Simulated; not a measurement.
# ScO4H8, r2SCAN: a self-consistent calculation at fixed positions

Program: an electronic-structure code (development build), plane waves with its own PAW datasets. The system is an isolated atom, molecule or cluster in a periodic box.

## Input

Lengths are in Å, energies in eV and positions fractional. Keys for the starting density, mixing and convergence are left out.

```yaml
crystal:
  lattice:
    - [14.674208, 0.0, 0.0]
    - [0.0, 14.674208, 0.0]
    - [0.0, 0.0, 14.674208]
  atoms:
    - { symbol: Sc, position: [0.5, 0.5, 0.5] }
    - { symbol: O, position: [0.59506257, 0.59506257, 0.59506257] }
    - { symbol: H, position: [0.596372159, 0.596372159, 0.661138995] }
    - { symbol: H, position: [0.63955005, 0.63955005, 0.574783214] }
    - { symbol: O, position: [0.59506257, 0.40493743, 0.40493743] }
    - { symbol: H, position: [0.63955005, 0.36044995, 0.425216786] }
    - { symbol: H, position: [0.596372159, 0.403627841, 0.338861005] }
    - { symbol: O, position: [0.40493743, 0.59506257, 0.40493743] }
    - { symbol: H, position: [0.36044995, 0.63955005, 0.425216786] }
    - { symbol: H, position: [0.403627841, 0.596372159, 0.338861005] }
    - { symbol: O, position: [0.40493743, 0.40493743, 0.59506257] }
    - { symbol: H, position: [0.403627841, 0.403627841, 0.661138995] }
    - { symbol: H, position: [0.36044995, 0.36044995, 0.574783214] }
kpoints:
  mp_grid: { grid: [1, 1, 1], shift: [0.0, 0.0, 0.0] }
magnetization:
  spin_polarized: false
scf:
  occupations: { method: fermi_dirac }
  lower_state_search: "off"
hamiltonian:
  pseudopotentials: { kind: paw }
  xc: r2scan
total_charge: 1
basis:
  ecutwfc: 500
```

## Result

- Free energy: -4536.8108 eV per cell, -348.9854 eV per atom (its zero depends on the PAW datasets)
- Energy extrapolated to zero smearing: -4536.6590 eV per cell
- Valence electrons: 42
- k-points at the start of the run: 1
- Spin: not polarised

Electrons near each atom are the smooth valence density's integral over a sphere (radii in Å: Sc 1.40, O 0.95, H 0.66). The spheres may overlap, only waves up to 11 Å⁻¹ are summed, and the values aren't ionic charges.

| Atom | Electrons |
|---|---|
| Sc 1 | 9.32 |
| O 2 | 6.00 |
| H 3 | 1.03 |
| H 4 | 1.03 |
| O 5 | 6.00 |
| H 6 | 1.03 |
| H 7 | 1.03 |
| O 8 | 6.00 |
| H 9 | 1.03 |
| H 10 | 1.03 |
| O 11 | 6.00 |
| H 12 | 1.03 |
| H 13 | 1.03 |

Long-wave Fourier components of the smooth valence density, as its integral over the cell times exp(-iG·r), in electrons:

| h k l | d, Å | Re | Im |
|---|---|---|---|
| 0 0 1 | 14.674 | -35.1 | 0.00 |
| 0 1 0 | 14.674 | -35.3 | 0.00 |
| 1 0 0 | 14.674 | -35.3 | 0.00 |
| 0 1 1 | 10.376 | 29.8 | 0.00 |
| 0 1 -1 | 10.376 | 29.8 | 0.00 |
| 1 0 1 | 10.376 | 29.8 | 0.00 |
| 1 0 -1 | 10.376 | 29.8 | 0.00 |
| 1 1 0 | 10.376 | 30.0 | 0.00 |
| 1 -1 0 | 10.376 | 30.0 | 0.00 |
| 1 1 1 | 8.472 | -25.5 | -5.79 |
| 1 1 -1 | 8.472 | -25.5 | 5.79 |
| 1 -1 1 | 8.472 | -25.5 | 5.79 |
| 1 -1 -1 | 8.472 | -25.5 | -5.79 |
| 0 0 2 | 7.337 | 18.6 | 0.00 |

This state isn't known to be the ground state.
